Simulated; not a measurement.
# Cd3Au3Pr3, PBE: a self-consistent calculation at fixed positions

Program: an electronic-structure code (development build), plane waves with its own PAW datasets. The cell is a known structure type with other elements put in, then strained and with its atoms displaced. It was generated, and needn't be a real material.

## Input

Lengths are in Å, energies in eV and positions fractional. Keys for the starting density, mixing and convergence are left out.

```yaml
crystal:
  lattice:
    - [3.74903, 6.793118, 0.120486]
    - [-3.948746, 6.908424, 0.257221]
    - [-0.072333, 0.115358, 4.313175]
  atoms:
    - { symbol: Cd, position: [0.751557, 0.243449, 0.520159] }
    - { symbol: Cd, position: [0.237312, 0.014062, 0.500464] }
    - { symbol: Cd, position: [0.003209, 0.745396, 0.484916] }
    - { symbol: Au, position: [0.000988, 0.988689, 0.014472] }
    - { symbol: Pr, position: [0.402526, 0.610696, 0.000219] }
    - { symbol: Pr, position: [0.590449, 0.987453, 0.986514] }
    - { symbol: Pr, position: [0.990629, 0.417506, 0.98853] }
    - { symbol: Au, position: [0.655124, 0.676001, 0.505318] }
    - { symbol: Au, position: [0.346309, 0.320923, 0.514365] }
kpoints:
  mp_grid: { grid: [3, 3, 4], shift: [0.0, 0.5, 0.5] }
magnetization:
  spin_polarized: false
scf:
  occupations: { method: cold, width: 0.1331 }
  lower_state_search: "off"
hamiltonian:
  pseudopotentials: { kind: paw }
  xc: pbe
basis:
  ecutwfc: 420
```

## Result

- Free energy: -85017.7793 eV per cell, -9446.4199 eV per atom (its zero depends on the PAW datasets)
- Energy extrapolated to zero smearing: -85017.7052 eV per cell
- Valence electrons: 156
- k-points at the start of the run: 18
- Spin: not polarised

Electrons near each atom are the smooth valence density's integral over a sphere (radii in Å: Cd 1.40, Au 1.40, Pr 1.40). The spheres may overlap, only waves up to 11 Å⁻¹ are summed, and the values aren't ionic charges.

| Atom | Electrons |
|---|---|
| Cd 1 | 18.76 |
| Cd 2 | 18.79 |
| Cd 3 | 18.80 |
| Au 4 | 17.89 |
| Pr 5 | 10.36 |
| Pr 6 | 10.37 |
| Pr 7 | 10.34 |
| Au 8 | 17.89 |
| Au 9 | 17.85 |

Long-wave Fourier components of the smooth valence density, as its integral over the cell times exp(-iG·r), in electrons:

| h k l | d, Å | Re | Im |
|---|---|---|---|
| 1 1 0 | 6.841 | 10.5 | -0.10 |
| 0 1 0 | 6.787 | 13.6 | 1.88 |
| 1 0 0 | 6.626 | 10.6 | -0.09 |
| 0 0 1 | 4.306 | -38.7 | 2.36 |
| 1 2 0 | 3.973 | 17.6 | -14.3 |
| 2 1 0 | 3.875 | 17.7 | 16.1 |
| 1 -1 0 | 3.846 | 17.4 | -16.5 |
| 1 1 1 | 3.736 | 8.04 | -1.73 |
| 0 1 1 | 3.732 | 10.2 | 2.32 |
| 1 0 -1 | 3.615 | 9.40 | 3.89 |
| 1 0 1 | 3.606 | 6.15 | -3.22 |
| 1 1 -1 | 3.560 | 6.20 | 0.58 |
| 0 1 -1 | 3.548 | 1.33 | 5.49 |
| 2 2 0 | 3.421 | -2.33 | 1.92 |

This state isn't known to be the ground state.
